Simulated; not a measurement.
# Co2C2O6, a composed functional: a self-consistent calculation at fixed positions

Program: an electronic-structure code (development build), plane waves with its own PAW datasets. The cell is strained, with displaced atoms. It was generated, and needn't be a real material.

## Input

Lengths are in Å, energies in eV and positions fractional. Keys for the starting density, mixing and convergence are left out.

```yaml
crystal:
  lattice:
    - [4.807399, -0.007934, -0.080641]
    - [-2.410571, 4.136434, 0.026086]
    - [-2.492308, 1.363863, 4.952439]
  atoms:
    - { symbol: Co, position: [0.965299, 0.971817, 0.984864] }
    - { symbol: Co, position: [0.489879, 0.482061, 0.50361] }
    - { symbol: C, position: [0.248176, 0.756571, 0.755987] }
    - { symbol: C, position: [0.749679, 0.241246, 0.243654] }
    - { symbol: O, position: [0.511813, 0.731524, 0.749888] }
    - { symbol: O, position: [0.25672, 0.010353, 0.766964] }
    - { symbol: O, position: [0.969918, 0.460162, 0.747332] }
    - { symbol: O, position: [0.484233, 0.239299, 0.275261] }
    - { symbol: O, position: [0.766313, 0.988222, 0.249352] }
    - { symbol: O, position: [0.020564, 0.547415, 0.238675] }
kpoints:
  mp_grid: { grid: [5, 5, 4], shift: [0.5, 0.5, 0.0] }
magnetization:
  spin_polarized: false
scf:
  occupations: { method: fermi_dirac }
  lower_state_search: "off"
hamiltonian:
  pseudopotentials: { kind: paw }
  xc: { exchange: r2scan, correlation: pbe }
basis:
  ecutwfc: 500
```

## Result

- Free energy: -14171.0539 eV per cell, -1417.1054 eV per atom (its zero depends on the PAW datasets)
- Energy extrapolated to zero smearing: -14170.9093 eV per cell
- Valence electrons: 78
- k-points at the start of the run: 51
- Spin: not polarised

Electrons near each atom are the smooth valence density's integral over a sphere (radii in Å: Co 1.39, C 1.06, O 0.95). The spheres may overlap, only waves up to 11 Å⁻¹ are summed, and the values aren't ionic charges.

| Atom | Electrons |
|---|---|
| Co 1 | 16.44 |
| Co 2 | 16.27 |
| C 3 | 5.66 |
| C 4 | 5.51 |
| O 5 | 5.91 |
| O 6 | 6.07 |
| O 7 | 5.87 |
| O 8 | 5.86 |
| O 9 | 6.02 |
| O 10 | 5.87 |

Long-wave Fourier components of the smooth valence density, as the integral over the cell of the density times exp(-iG·r), in electrons:

| h k l | d, Å | Re | Im |
|---|---|---|---|
| 0 0 1 | 4.915 | 0.19 | 1.76 |
| 1 -1 -1 | 4.032 | 0.41 | -0.11 |
| 0 1 0 | 3.986 | 0.15 | 1.15 |
| 1 0 0 | 3.959 | -0.07 | 2.30 |
| 1 0 -1 | 3.667 | 15.9 | 3.12 |
| 0 1 1 | 3.594 | 15.6 | 4.66 |
| 1 -1 0 | 3.583 | 14.5 | -0.80 |
| 1 -1 -2 | 2.796 | 31.9 | -2.35 |
| 0 1 -1 | 2.760 | 32.9 | 4.21 |
| 1 0 1 | 2.711 | 33.7 | 3.07 |
| 0 0 2 | 2.457 | -3.48 | 2.91 |
| 1 0 -2 | 2.442 | -1.39 | 0.77 |
| 2 -1 -1 | 2.403 | 15.6 | 2.26 |
| 1 -2 -1 | 2.394 | 12.9 | -3.84 |

This state isn't known to be the ground state. Spin polarisation was switched off, and a magnetic state may lie much lower.
